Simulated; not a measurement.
# I3NEu6, PBE: a self-consistent calculation at fixed positions

Program: an electronic-structure code (development build), plane waves with its own PAW datasets. The cell is disordered. It was generated, and needn't be a real material.

## Input

Lengths are in Å, energies in eV and positions fractional. Keys for the starting density, mixing and convergence are left out.

```yaml
crystal:
  lattice:
    - [7.356451, -1.394303, 0.003108]
    - [-0.609088, 7.157801, -0.990906]
    - [-0.139442, -0.451626, 7.045948]
  atoms:
    - { symbol: I, position: [0.337433, 0.554632, 0.584862] }
    - { symbol: I, position: [0.819721, 0.244982, 0.552372] }
    - { symbol: I, position: [0.719221, 0.590489, 0.684839] }
    - { symbol: "N", position: [0.4762, 0.659935, 0.292566] }
    - { symbol: Eu, position: [0.413912, 0.986707, 0.551196] }
    - { symbol: Eu, position: [0.220816, 0.799176, 0.964589] }
    - { symbol: Eu, position: [0.709054, 0.911464, 0.064562] }
    - { symbol: Eu, position: [0.136899, 0.181808, 0.298262] }
    - { symbol: Eu, position: [0.857421, 0.481304, 0.168462] }
    - { symbol: Eu, position: [0.398724, 0.374844, 0.944252] }
kpoints:
  mp_grid: { grid: [3, 3, 3], shift: [0.0, 0.5, 0.0] }
magnetization:
  spin_polarized: false
scf:
  occupations: { method: fermi_dirac }
  lower_state_search: "off"
hamiltonian:
  pseudopotentials: { kind: paw }
  xc: pbe
basis:
  ecutwfc: 420
```

## Result

- Free energy: -75479.8213 eV per cell, -7547.9821 eV per atom (its zero depends on the PAW datasets)
- Energy extrapolated to zero smearing: -75477.2104 eV per cell
- Valence electrons: 158
- k-points at the start of the run: 14
- Spin: not polarised

Electrons near each atom are the smooth valence density's integral over a sphere (radii in Å: I 1.40, N 1.02, Eu 1.40). The spheres may overlap, only waves up to 11 Å⁻¹ are summed, and the values aren't ionic charges.

| Atom | Electrons |
|---|---|
| I 1 | 15.21 |
| I 2 | 15.19 |
| I 3 | 15.21 |
| N 4 | 4.41 |
| Eu 5 | 14.74 |
| Eu 6 | 14.74 |
| Eu 7 | 14.70 |
| Eu 8 | 14.82 |
| Eu 9 | 14.69 |
| Eu 10 | 14.74 |

Long-wave Fourier components of the smooth valence density, as its integral over the cell times exp(-iG·r), in electrons:

| h k l | d, Å | Re | Im |
|---|---|---|---|
| 1 0 0 | 7.202 | -16.0 | -1.51 |
| 0 0 1 | 6.908 | -3.75 | 1.96 |
| 0 1 0 | 6.838 | -16.1 | -0.40 |
| 1 -1 0 | 5.815 | -1.46 | 7.09 |
| 0 1 -1 | 5.458 | 12.3 | 29.0 |
| 1 0 -1 | 5.151 | 3.21 | 20.4 |
| 1 0 1 | 4.835 | 5.36 | -21.3 |
| 1 -1 1 | 4.752 | 20.4 | -13.7 |
| 0 1 1 | 4.423 | -9.58 | 5.28 |
| 1 1 0 | 4.396 | 3.26 | -22.3 |
| 1 -1 -1 | 4.198 | 3.42 | -7.65 |
| 1 1 -1 | 4.036 | 6.97 | 9.83 |
| 2 -1 0 | 3.620 | -6.24 | -13.0 |
| 2 0 0 | 3.601 | -35.2 | 26.9 |

This state isn't known to be the ground state.
